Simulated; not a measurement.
# NaNbO3, PBE: a self-consistent calculation at fixed positions

Program: an electronic-structure code (development build), plane waves with its own PAW datasets. The cell is strained, with displaced atoms. It was generated, and needn't be a real material.

## Input

Lengths are in Å, energies in eV and positions fractional. Keys for the starting density, mixing and convergence are left out.

```yaml
crystal:
  lattice:
    - [3.865265, 0.006151, -0.022013]
    - [0.006151, 3.900671, -0.008225]
    - [-0.022013, -0.008225, 3.918369]
  atoms:
    - { symbol: Na, position: [0.010318, 0.998376, 0.009835] }
    - { symbol: Nb, position: [0.503311, 0.499779, 0.499528] }
    - { symbol: O, position: [0.489282, 0.503956, 0.991803] }
    - { symbol: O, position: [0.998199, 0.50075, 0.487665] }
    - { symbol: O, position: [0.500066, 0.997535, 0.520086] }
kpoints:
  mp_grid: { grid: [5, 5, 5], shift: [0.5, 0.0, 0.5] }
magnetization:
  spin_polarized: false
scf:
  occupations: { method: cold, width: 0.0407 }
  lower_state_search: "off"
hamiltonian:
  pseudopotentials: { kind: paw }
  xc: pbe
basis:
  ecutwfc: 420
```

## Result

- Free energy: -7745.8345 eV per cell, -1549.1669 eV per atom (its zero depends on the PAW datasets)
- Energy extrapolated to zero smearing: -7745.8345 eV per cell
- Valence electrons: 40
- k-points at the start of the run: 63
- Spin: not polarised

Electrons near each atom are the smooth valence density's integral over a sphere (radii in Å: Na 1.40, Nb 1.40, O 0.95). The spheres may overlap, only waves up to 11 Å⁻¹ are summed, and the values aren't ionic charges.

| Atom | Electrons |
|---|---|
| Na 1 | 8.23 |
| Nb 2 | 12.35 |
| O 3 | 5.79 |
| O 4 | 5.82 |
| O 5 | 5.80 |

Long-wave Fourier components of the smooth valence density, as the integral over the cell of the density times exp(-iG·r), in electrons:

| h k l | d, Å | Re | Im |
|---|---|---|---|
| 0 0 1 | 3.918 | -6.19 | 0.05 |
| 0 1 0 | 3.901 | -6.20 | 0.30 |
| 1 0 0 | 3.865 | -6.16 | -0.58 |
| 0 1 -1 | 2.770 | 8.20 | -0.17 |
| 1 0 -1 | 2.767 | 8.14 | 0.59 |
| 0 1 1 | 2.759 | 8.16 | 0.36 |
| 1 1 0 | 2.750 | 8.11 | -0.39 |
| 1 -1 0 | 2.741 | 8.07 | -0.23 |
| 1 0 1 | 2.736 | 8.06 | -2.35 |
| 1 1 -1 | 2.263 | 11.8 | 0.36 |
| 1 -1 -1 | 2.252 | 11.8 | 0.35 |
| 1 -1 1 | 2.241 | 11.6 | -0.36 |
| 1 1 1 | 2.239 | 11.6 | -0.35 |
| 0 0 2 | 1.959 | 17.6 | -0.59 |

This state isn't known to be the ground state.
